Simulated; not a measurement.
# OMnK3, PBE: a self-consistent calculation at fixed positions

Program: an electronic-structure code (development build), plane waves with its own PAW datasets. The cell is a known structure type with other elements put in, at an estimated volume. It was generated, and needn't be a real material.

## Input

Lengths are in Å, energies in eV and positions fractional. Keys for the starting density, mixing and convergence are left out.

```yaml
crystal:
  lattice:
    - [4.949379, 0.0, 0.0]
    - [0.0, 4.949379, 0.0]
    - [0.0, 0.0, 4.949379]
  atoms:
    - { symbol: O, position: [0.0, 0.0, 0.0] }
    - { symbol: Mn, position: [0.5, 0.5, 0.5] }
    - { symbol: K, position: [0.5, 0.0, 0.0] }
    - { symbol: K, position: [0.0, 0.5, 0.0] }
    - { symbol: K, position: [0.0, 0.0, 0.5] }
kpoints:
  mp_grid: { grid: [4, 4, 4], shift: [0.0, 0.0, 0.0] }
magnetization:
  spin_polarized: false
scf:
  occupations: { method: fermi_dirac }
  lower_state_search: "off"
hamiltonian:
  pseudopotentials: { kind: paw }
  xc: pbe
basis:
  ecutwfc: 420
```

## Result

- Free energy: -9073.8260 eV per cell, -1814.7652 eV per atom (its zero depends on the PAW datasets)
- Energy extrapolated to zero smearing: -9073.5139 eV per cell
- Valence electrons: 48
- k-points at the start of the run: 10
- Spin: not polarised

Electrons near each atom are the smooth valence density's integral over a sphere (radii in Å: O 0.95, Mn 1.40, K 1.40). The spheres may overlap, only waves up to 11 Å⁻¹ are summed, and the values aren't ionic charges.

| Atom | Electrons |
|---|---|
| O 1 | 5.59 |
| Mn 2 | 13.97 |
| K 3 | 7.97 |
| K 4 | 7.97 |
| K 5 | 7.97 |

Long-wave Fourier components of the smooth valence density, as its integral over the cell times exp(-iG·r), in electrons:

| h k l | d, Å | Re | Im |
|---|---|---|---|
| 0 0 1 | 4.949 | -0.17 | 0.00 |
| 0 1 0 | 4.949 | -0.17 | 0.00 |
| 1 0 0 | 4.949 | -0.17 | 0.00 |
| 0 1 1 | 3.500 | 10.7 | 0.00 |
| 0 1 -1 | 3.500 | 10.7 | 0.00 |
| 1 0 1 | 3.500 | 10.7 | 0.00 |
| 1 0 -1 | 3.500 | 10.7 | 0.00 |
| 1 1 0 | 3.500 | 10.7 | 0.00 |
| 1 -1 0 | 3.500 | 10.7 | 0.00 |
| 1 1 1 | 2.857 | -20.2 | 0.00 |
| 1 1 -1 | 2.857 | -20.2 | 0.00 |
| 1 -1 1 | 2.857 | -20.2 | 0.00 |
| 1 -1 -1 | 2.857 | -20.2 | 0.00 |
| 0 0 2 | 2.475 | 25.4 | 0.00 |

This state isn't known to be the ground state.
